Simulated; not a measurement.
# Ba3V2O8, r2SCAN: a self-consistent calculation at fixed positions

Program: an electronic-structure code (development build), plane waves with its own PAW datasets. The cell matches entry 9017482 of the Crystallography Open Database, at 1.000 times its volume per atom.

## Input

Lengths are in Å, energies in eV and positions fractional. Keys for the starting density, mixing and convergence are left out.

```yaml
crystal:
  lattice:
    - [2.89055, 1.66886, 7.0962]
    - [-2.89055, 1.66886, 7.0962]
    - [0.0, -3.33772, 7.0962]
  atoms:
    - { symbol: Ba, position: [0.0, 0.0, 0.0] }
    - { symbol: Ba, position: [0.7948, 0.7948, 0.7948] }
    - { symbol: Ba, position: [0.2052, 0.2052, 0.2052] }
    - { symbol: V, position: [0.5927, 0.5927, 0.5927] }
    - { symbol: V, position: [0.4073, 0.4073, 0.4073] }
    - { symbol: O, position: [0.6682, 0.6682, 0.6682] }
    - { symbol: O, position: [0.3318, 0.3318, 0.3318] }
    - { symbol: O, position: [0.723, 0.2536, 0.723] }
    - { symbol: O, position: [0.723, 0.723, 0.2536] }
    - { symbol: O, position: [0.2536, 0.723, 0.723] }
    - { symbol: O, position: [0.277, 0.7464, 0.277] }
    - { symbol: O, position: [0.7464, 0.277, 0.277] }
    - { symbol: O, position: [0.277, 0.277, 0.7464] }
kpoints:
  mp_grid: { grid: [4, 4, 4], shift: [0.5, 0.5, 0.5] }
magnetization:
  spin_polarized: false
scf:
  occupations: { method: gaussian, width: 0.0302 }
  lower_state_search: "off"
hamiltonian:
  pseudopotentials: { kind: paw }
  xc: r2scan
basis:
  ecutwfc: 500
```

## Result

- Free energy: -28295.4987 eV per cell, -2176.5768 eV per atom (its zero depends on the PAW datasets)
- Energy extrapolated to zero smearing: -28295.4987 eV per cell
- Valence electrons: 104
- k-points at the start of the run: 10
- Spin: not polarised

Electrons near each atom are the smooth valence density's integral over a sphere (radii in Å: Ba 1.40, V 1.40, O 0.95). The spheres may overlap, only waves up to 11 Å⁻¹ are summed, and the values aren't ionic charges.

| Atom | Electrons |
|---|---|
| Ba 1 | 7.33 |
| Ba 2 | 7.34 |
| Ba 3 | 7.34 |
| V 4 | 15.87 |
| V 5 | 15.87 |
| O 6 | 5.82 |
| O 7 | 5.82 |
| O 8 | 5.79 |
| O 9 | 5.79 |
| O 10 | 5.79 |
| O 11 | 5.79 |
| O 12 | 5.79 |
| O 13 | 5.79 |

Long-wave Fourier components of the smooth valence density, as its integral over the cell times exp(-iG·r), in electrons:

| h k l | d, Å | Re | Im |
|---|---|---|---|
| 1 1 1 | 7.096 | 0.93 | 0.00 |
| 0 0 1 | 4.874 | -17.1 | 0.00 |
| 1 0 0 | 4.874 | -17.1 | 0.00 |
| 0 1 0 | 4.874 | -17.1 | 0.00 |
| 0 1 1 | 4.530 | 9.68 | 0.00 |
| 1 0 1 | 4.530 | 9.68 | 0.00 |
| 1 1 0 | 4.530 | 9.68 | 0.00 |
| 1 1 2 | 3.647 | -16.9 | 0.00 |
| 2 1 1 | 3.647 | -16.9 | 0.00 |
| 1 2 1 | 3.647 | -16.9 | 0.00 |
| 2 2 2 | 3.548 | -25.7 | 0.00 |
| 2 1 2 | 3.243 | 20.5 | 0.00 |
| 1 2 2 | 3.243 | 20.5 | 0.00 |
| 2 2 1 | 3.243 | 20.5 | 0.00 |

This state isn't known to be the ground state.
